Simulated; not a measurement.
# LuF, PBE with spin-orbit coupling: a self-consistent calculation at fixed positions

Program: an electronic-structure code (development build), plane waves with its own PAW datasets. The cell is a known structure type with other elements put in, at an estimated volume. It was generated, and needn't be a real material.

## Input

Lengths are in Å, energies in eV and positions fractional. Keys for the starting density, mixing and convergence are left out.

```yaml
crystal:
  lattice:
    - [0.0, 2.434516, 2.434516]
    - [2.434516, 0.0, 2.434516]
    - [2.434516, 2.434516, 0.0]
  atoms:
    - { symbol: Lu, position: [0.0, 0.0, 0.0] }
    - { symbol: F, position: [0.5, 0.5, 0.5] }
kpoints:
  mp_grid: { grid: [6, 6, 6], shift: [0.0, 0.0, 0.0] }
magnetization:
  noncollinear: true
  spin_orbit: true
scf:
  occupations: { method: fermi_dirac }
hamiltonian:
  pseudopotentials: { kind: paw_fr }
  xc: pbe
basis:
  ecutwfc: 420
```

## Result

- Free energy: -15558.4455 eV per cell, -7779.2228 eV per atom (its zero depends on the PAW datasets)
- Energy extrapolated to zero smearing: -15558.4192 eV per cell
- Valence electrons: 32
- k-points at the start of the run: 16
- Spin: spinor wavefunctions, with every site's spin moment under 0.01 μB

Electrons near each atom are the smooth valence density's integral over a sphere (radii in Å: Lu 1.40, F 0.96). The spheres may overlap, only waves up to 11 Å⁻¹ are summed, and the values aren't ionic charges.

| Atom | Electrons |
|---|---|
| Lu 1 | 23.02 |
| F 2 | 6.75 |

Long-wave Fourier components of the smooth valence density, as its integral over the cell times exp(-iG·r), in electrons:

| h k l | d, Å | Re | Im |
|---|---|---|---|
| 0 0 1 | 2.811 | 11.3 | 0.00 |
| 0 1 0 | 2.811 | 11.3 | 0.00 |
| 1 0 0 | 2.811 | 11.3 | 0.00 |
| 1 1 1 | 2.811 | 11.3 | 0.00 |
| 0 1 1 | 2.434 | 19.6 | 0.00 |
| 1 0 1 | 2.434 | 19.6 | 0.00 |
| 1 1 0 | 2.434 | 19.6 | 0.00 |
| 0 1 -1 | 1.722 | 13.9 | 0.00 |
| 1 0 -1 | 1.722 | 13.9 | 0.00 |
| 1 1 2 | 1.722 | 13.9 | 0.00 |
| 1 2 1 | 1.722 | 13.9 | 0.00 |
| 1 -1 0 | 1.722 | 13.9 | 0.00 |
| 2 1 1 | 1.722 | 13.9 | 0.00 |
| 0 1 2 | 1.468 | 5.66 | 0.00 |

This state isn't known to be the ground state.
